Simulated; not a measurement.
# Ru4Ho2, LDA: a self-consistent calculation at fixed positions

Program: an electronic-structure code (development build), plane waves with its own PAW datasets. The cell is a known structure type with other elements put in, at an estimated volume. It was generated, and needn't be a real material.

## Input

Lengths are in Å, energies in eV and positions fractional. Keys for the starting density, mixing and convergence are left out.

```yaml
crystal:
  lattice:
    - [0.0, 3.676937, 3.676937]
    - [3.676937, 0.0, 3.676937]
    - [3.676937, 3.676937, 0.0]
  atoms:
    - { symbol: Ru, position: [0.625, 0.625, 0.625] }
    - { symbol: Ru, position: [0.125, 0.625, 0.625] }
    - { symbol: Ru, position: [0.625, 0.625, 0.125] }
    - { symbol: Ru, position: [0.625, 0.125, 0.625] }
    - { symbol: Ho, position: [0.0, 0.0, 0.0] }
    - { symbol: Ho, position: [0.25, 0.25, 0.25] }
kpoints:
  mp_grid: { grid: [4, 4, 4], shift: [0.0, 0.0, 0.0] }
magnetization:
  spin_polarized: false
scf:
  occupations: { method: fermi_dirac, width: 0.0507 }
  lower_state_search: "off"
hamiltonian:
  pseudopotentials: { kind: paw }
  xc: lda
basis:
  ecutwfc: 420
```

## Result

- Free energy: -45229.2552 eV per cell, -7538.2092 eV per atom (its zero depends on the PAW datasets)
- Energy extrapolated to zero smearing: -45229.0389 eV per cell
- Valence electrons: 106
- k-points at the start of the run: 8
- Spin: not polarised

Electrons near each atom are the smooth valence density's integral over a sphere (radii in Å: Ru 1.40, Ho 1.40). The spheres may overlap, only waves up to 11 Å⁻¹ are summed, and the values aren't ionic charges.

| Atom | Electrons |
|---|---|
| Ru 1 | 15.41 |
| Ru 2 | 15.41 |
| Ru 3 | 15.41 |
| Ru 4 | 15.41 |
| Ho 5 | 19.19 |
| Ho 6 | 19.19 |

Long-wave Fourier components of the smooth valence density, as the integral over the cell of the density times exp(-iG·r), in electrons:

| h k l | d, Å | Re | Im |
|---|---|---|---|
| 1 1 1 | 4.246 | -0.87 | -0.87 |
| 0 1 0 | 4.246 | -0.87 | 0.87 |
| 1 0 0 | 4.246 | -0.87 | 0.87 |
| 0 0 1 | 4.246 | -0.87 | 0.87 |
| 0 1 -1 | 2.600 | 24.2 | 0.00 |
| 1 0 -1 | 2.600 | 24.2 | 0.00 |
| 1 1 2 | 2.600 | 24.2 | 0.00 |
| 1 2 1 | 2.600 | 24.2 | 0.00 |
| 1 -1 0 | 2.600 | 24.2 | 0.00 |
| 2 1 1 | 2.600 | 24.2 | 0.00 |
| 2 2 1 | 2.217 | 20.1 | -20.1 |
| 0 1 2 | 2.217 | 20.1 | 20.1 |
| 0 2 1 | 2.217 | 20.1 | 20.1 |
| 1 0 2 | 2.217 | 20.1 | 20.1 |

This state isn't known to be the ground state. Spin polarisation was switched off, and a magnetic state may lie much lower.
